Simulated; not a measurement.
# Ag2P2Br6, r2SCAN: a self-consistent calculation at fixed positions

Program: an electronic-structure code (development build), plane waves with its own PAW datasets. The cell is a known structure type with other elements put in, at an estimated volume. It was generated, and needn't be a real material.

## Input

Lengths are in Å, energies in eV and positions fractional. Keys for the starting density, mixing and convergence are left out.

```yaml
crystal:
  lattice:
    - [3.411178, 5.908332, 0.0]
    - [-3.411178, 5.908332, 0.0]
    - [-3.411178, 1.96944, 7.12124]
  atoms:
    - { symbol: Ag, position: [0.3291, 0.3418, 0.9873] }
    - { symbol: Ag, position: [0.67128, 0.65744, 0.01394] }
    - { symbol: P, position: [0.0567, 0.8866, 0.17] }
    - { symbol: P, position: [0.9424, 0.1152, 0.8271] }
    - { symbol: Br, position: [0.7651, 0.1362, 0.2603] }
    - { symbol: Br, position: [0.0987, 0.5048, 0.2603] }
    - { symbol: Br, position: [0.3965, 0.8384, 0.2603] }
    - { symbol: Br, position: [0.2303, 0.8648, 0.7413] }
    - { symbol: Br, position: [0.9049, 0.489, 0.7413] }
    - { symbol: Br, position: [0.6061, 0.1636, 0.7413] }
kpoints:
  mp_grid: { grid: [3, 4, 3], shift: [0.5, 0.0, 0.5] }
magnetization:
  spin_polarized: false
scf:
  occupations: { method: gaussian, width: 0.0313 }
  lower_state_search: "off"
hamiltonian:
  pseudopotentials: { kind: paw }
  xc: r2scan
basis:
  ecutwfc: 500
```

## Result

- Free energy: -33481.9497 eV per cell, -3348.1950 eV per atom (its zero depends on the PAW datasets)
- Energy extrapolated to zero smearing: -33481.9497 eV per cell
- Valence electrons: 90
- k-points at the start of the run: 19
- Spin: not polarised

Electrons near each atom are the smooth valence density's integral over a sphere (radii in Å: Ag 1.40, P 1.39, Br 1.40). The spheres may overlap, only waves up to 11 Å⁻¹ are summed, and the values aren't ionic charges.

| Atom | Electrons |
|---|---|
| Ag 1 | 17.82 |
| Ag 2 | 17.82 |
| P 3 | 4.76 |
| P 4 | 4.88 |
| Br 5 | 6.16 |
| Br 6 | 6.16 |
| Br 7 | 6.16 |
| Br 8 | 6.19 |
| Br 9 | 6.19 |
| Br 10 | 6.19 |

Long-wave Fourier components of the smooth valence density, as its integral over the cell times exp(-iG·r), in electrons:

| h k l | d, Å | Re | Im |
|---|---|---|---|
| 0 0 1 | 7.121 | 36.4 | -0.09 |
| 1 1 0 | 5.695 | -7.64 | -0.02 |
| 0 1 1 | 5.695 | -7.62 | 0.03 |
| 1 0 0 | 5.695 | -7.64 | 0.02 |
| 0 1 0 | 5.170 | -10.9 | -0.33 |
| 1 0 -1 | 5.170 | -10.9 | -0.34 |
| 1 1 1 | 5.170 | -10.9 | 0.34 |
| 1 1 -1 | 3.962 | -12.9 | -0.30 |
| 0 1 2 | 3.962 | -12.9 | 0.30 |
| 1 0 1 | 3.962 | -12.9 | 0.30 |
| 0 0 2 | 3.561 | 3.21 | -0.03 |
| 1 0 -2 | 3.462 | -19.2 | -0.09 |
| 0 1 -1 | 3.462 | -19.2 | -0.09 |
| 1 1 2 | 3.462 | -19.2 | 0.09 |

This state isn't known to be the ground state.
